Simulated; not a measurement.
# Ir4Th2, PBE +U with spin-orbit coupling: a self-consistent calculation at fixed positions

Program: an electronic-structure code (development build), plane waves with its own PAW datasets. The cell is strained, with displaced atoms. It was generated, and needn't be a real material.

## Input

Lengths are in Å, energies in eV and positions fractional. Keys for the starting density, mixing and convergence are left out.

```yaml
crystal:
  lattice:
    - [-0.040156, 3.838063, 3.793011]
    - [3.811235, -0.028304, 3.781158]
    - [3.769893, 3.784869, 0.013038]
  atoms:
    - { symbol: Ir, position: [0.6227, 0.62348, 0.630801], spin: 1, spin_axis: [0.7057, 0.7085, 0.00244] }
    - { symbol: Ir, position: [0.125145, 0.627104, 0.621349], spin: 1, spin_axis: [0.7057, 0.7085, 0.00244] }
    - { symbol: Ir, position: [0.627782, 0.621136, 0.127033], spin: 1, spin_axis: [0.7057, 0.7085, 0.00244] }
    - { symbol: Ir, position: [0.624883, 0.113578, 0.629352], spin: 1, spin_axis: [0.7057, 0.7085, 0.00244] }
    - { symbol: Th, position: [0.004023, 0.007174, 0.98756] }
    - { symbol: Th, position: [0.263404, 0.232707, 0.254679] }
kpoints:
  mp_grid: { grid: [4, 4, 4], shift: [0.5, 0.0, 0.5] }
magnetization:
  noncollinear: true
  spin_orbit: true
scf:
  occupations: { method: fermi_dirac }
hamiltonian:
  pseudopotentials: { kind: paw_fr }
  xc: pbe
  hubbard:
    sites: [{ species: Ir, l: d, u_eff: 3.51 }]
    projectors: all-electron-ortho-atomic
basis:
  ecutwfc: 420
```

## Result

- Free energy: -74476.1467 eV per cell, -12412.6911 eV per atom (its zero depends on the PAW datasets)
- Energy extrapolated to zero smearing: -74476.0682 eV per cell
- Valence electrons: 92
- k-points at the start of the run: 64
- Spin: spinor wavefunctions, with every site's spin moment under 0.01 μB

Electrons near each atom are the smooth valence density's integral over a sphere (radii in Å: Ir 1.40, Th 1.40). The spheres may overlap, only waves up to 11 Å⁻¹ are summed, and the values aren't ionic charges.

| Atom | Electrons |
|---|---|
| Ir 1 | 16.26 |
| Ir 2 | 16.24 |
| Ir 3 | 16.26 |
| Ir 4 | 16.26 |
| Th 5 | 8.68 |
| Th 6 | 8.68 |

Eigenvalues of the Hubbard occupation matrices (spin and orbital together):

- Ir 1 5d: 0.72 0.72 0.73 0.73 0.79 0.79 0.86 0.86 0.89 0.89
- Ir 2 5d: 0.72 0.72 0.73 0.73 0.79 0.79 0.86 0.86 0.89 0.89
- Ir 3 5d: 0.72 0.72 0.73 0.73 0.79 0.79 0.86 0.86 0.89 0.89
- Ir 4 5d: 0.72 0.72 0.73 0.73 0.79 0.79 0.86 0.86 0.89 0.89

Long-wave Fourier components of the smooth valence density, as its integral over the cell times exp(-iG·r), in electrons:

| h k l | d, Å | Re | Im |
|---|---|---|---|
| 1 0 0 | 4.434 | -12.4 | 11.6 |
| 0 1 0 | 4.416 | -10.6 | 12.0 |
| 1 1 1 | 4.373 | -11.2 | -12.3 |
| 0 0 1 | 4.353 | -11.7 | 12.6 |
| 1 0 1 | 3.825 | -0.46 | 0.98 |
| 0 1 1 | 3.810 | -0.87 | -0.27 |
| 1 1 0 | 3.780 | -0.34 | -0.58 |
| 1 -1 0 | 2.729 | 5.98 | -0.34 |
| 2 1 1 | 2.698 | 5.80 | -0.21 |
| 1 2 1 | 2.684 | 5.82 | -0.70 |
| 1 0 -1 | 2.683 | 5.70 | 0.49 |
| 0 1 -1 | 2.680 | 5.71 | -1.08 |
| 1 1 2 | 2.671 | 5.65 | 1.19 |
| 2 0 1 | 2.321 | 12.5 | 12.5 |

This state isn't known to be the ground state.
